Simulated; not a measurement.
# Ru3Pd3Tl3, a composed functional: a self-consistent calculation at fixed positions

Program: an electronic-structure code (development build), plane waves with its own PAW datasets. The cell is a known structure type with other elements put in, then strained and with its atoms displaced. It was generated, and needn't be a real material.

## Input

Lengths are in Å, energies in eV and positions fractional. Keys for the starting density, mixing and convergence are left out.

```yaml
crystal:
  lattice:
    - [7.242479, -0.06014, -0.000522]
    - [-3.673322, 6.319492, 0.039859]
    - [-0.000257, 0.02256, 3.536093]
  atoms:
    - { symbol: Ru, position: [0.583992, 0.007579, 0.516449] }
    - { symbol: Ru, position: [0.430643, 0.433895, 0.48216] }
    - { symbol: Ru, position: [0.006492, 0.555927, 0.515733] }
    - { symbol: Pd, position: [0.020687, 0.994346, 0.504946] }
    - { symbol: Tl, position: [0.240506, 0.995563, 0.998559] }
    - { symbol: Tl, position: [0.751067, 0.73599, 0.026779] }
    - { symbol: Tl, position: [0.993464, 0.252313, 0.013205] }
    - { symbol: Pd, position: [0.342519, 0.651324, 0.065671] }
    - { symbol: Pd, position: [0.678702, 0.344575, 0.964707] }
kpoints:
  mp_grid: { grid: [2, 2, 3], shift: [0, 0, 0] }
magnetization:
  spin_polarized: false
scf:
  occupations: { method: fermi_dirac }
hamiltonian:
  pseudopotentials: { kind: paw }
  xc:
    exchange: pbe
    correlation: pbe
    exx: { coeff: 0.315, omega: 0.195 }
basis:
  ecutwfc: 420
```

## Result

The hybrid ran on the mesh above. Its free energy and density were then corrected to a 3×3×5 mesh, by adding the change that a PBE run showed between the two meshes.

- Free energy: -72908.3195 eV per cell, -8100.9244 eV per atom (its zero depends on the PAW datasets)
- Valence electrons: 141
- k-points at the start of the run: 8
- Spin: not polarised

Electrons near each atom are the smooth valence density's integral over a sphere (radii in Å: Ru 1.40, Pd 1.40, Tl 1.40). The spheres may overlap, only waves up to 11 Å⁻¹ are summed, and the values aren't ionic charges.

| Atom | Electrons |
|---|---|
| Ru 1 | 14.76 |
| Ru 2 | 14.92 |
| Ru 3 | 14.89 |
| Pd 4 | 17.90 |
| Tl 5 | 11.62 |
| Tl 6 | 11.52 |
| Tl 7 | 11.49 |
| Pd 8 | 17.48 |
| Pd 9 | 17.48 |

Long-wave Fourier components of the smooth valence density, as its integral over the cell times exp(-iG·r), in electrons:

| h k l | d, Å | Re | Im |
|---|---|---|---|
| 1 -1 0 | 6.321 | 0.76 | -0.11 |
| 0 1 0 | 6.288 | -4.54 | -0.91 |
| 1 0 0 | 6.231 | 0.94 | 0.02 |
| 1 -2 0 | 3.655 | 17.8 | -6.19 |
| 2 -1 0 | 3.621 | 15.9 | -9.47 |
| 1 1 0 | 3.602 | 19.9 | -1.01 |
| 0 0 1 | 3.536 | 2.80 | -2.96 |
| 2 -2 0 | 3.161 | 13.3 | -6.20 |
| 0 2 0 | 3.144 | 21.0 | -0.04 |
| 2 0 0 | 3.116 | 13.5 | -3.51 |
| 0 1 1 | 3.099 | -4.11 | 2.96 |
| 1 -1 -1 | 3.094 | -13.7 | 3.04 |
| 1 0 1 | 3.084 | -13.7 | 5.11 |
| 1 -1 1 | 3.078 | 0.66 | -3.67 |

This state isn't known to be the ground state.
